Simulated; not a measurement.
# Ag2Te2, revPBE: a self-consistent calculation at fixed positions

Program: an electronic-structure code (development build), plane waves with its own PAW datasets. The cell is a known structure type with other elements put in, then strained and with its atoms displaced. It was generated, and needn't be a real material.

## Input

Lengths are in Å, energies in eV and positions fractional. Keys for the starting density, mixing and convergence are left out.

```yaml
crystal:
  lattice:
    - [4.504814, 0.041857, 0.016049]
    - [-2.216157, 3.86153, 0.031013]
    - [0.026261, 0.073757, 7.179886]
  atoms:
    - { symbol: Ag, position: [0.335327, 0.673684, 0.015564] }
    - { symbol: Ag, position: [0.718893, 0.359256, 0.496944] }
    - { symbol: Te, position: [0.338966, 0.672102, 0.370302] }
    - { symbol: Te, position: [0.654086, 0.301562, 0.891568] }
kpoints:
  mp_grid: { grid: [5, 5, 3], shift: [0.5, 0.5, 0.5] }
magnetization:
  spin_polarized: false
scf:
  occupations: { method: cold, width: 0.1551 }
  lower_state_search: "off"
hamiltonian:
  pseudopotentials: { kind: paw }
  xc: revpbe
basis:
  ecutwfc: 420
```

## Result

- Free energy: -29164.4617 eV per cell, -7291.1154 eV per atom (its zero depends on the PAW datasets)
- Energy extrapolated to zero smearing: -29164.4649 eV per cell
- Valence electrons: 70
- k-points at the start of the run: 38
- Spin: not polarised

Electrons near each atom are the smooth valence density's integral over a sphere (radii in Å: Ag 1.40, Te 1.40). The spheres may overlap, only waves up to 11 Å⁻¹ are summed, and the values aren't ionic charges.

| Atom | Electrons |
|---|---|
| Ag 1 | 18.17 |
| Ag 2 | 18.06 |
| Te 3 | 14.14 |
| Te 4 | 14.08 |

Long-wave Fourier components of the smooth valence density, as the integral over the cell of the density times exp(-iG·r), in electrons:

| h k l | d, Å | Re | Im |
|---|---|---|---|
| 0 0 1 | 7.179 | 1.22 | -3.45 |
| 1 0 0 | 3.928 | -22.9 | 1.53 |
| 0 1 0 | 3.881 | -25.0 | 0.93 |
| 1 -1 0 | 3.865 | -29.4 | 1.89 |
| 0 0 2 | 3.589 | 29.5 | 19.0 |
| 1 0 1 | 3.469 | -18.0 | -11.5 |
| 0 1 1 | 3.443 | 17.1 | 11.1 |
| 1 0 -1 | 3.422 | 7.56 | -13.5 |
| 1 -1 -1 | 3.409 | -12.4 | 8.82 |
| 1 -1 1 | 3.397 | 12.9 | 10.2 |
| 0 1 -1 | 3.386 | -10.6 | 6.51 |
| 1 0 2 | 2.671 | -10.7 | -4.59 |
| 0 1 2 | 2.662 | -10.0 | -6.74 |
| 1 -1 -2 | 2.635 | -15.4 | 7.01 |

This state isn't known to be the ground state.
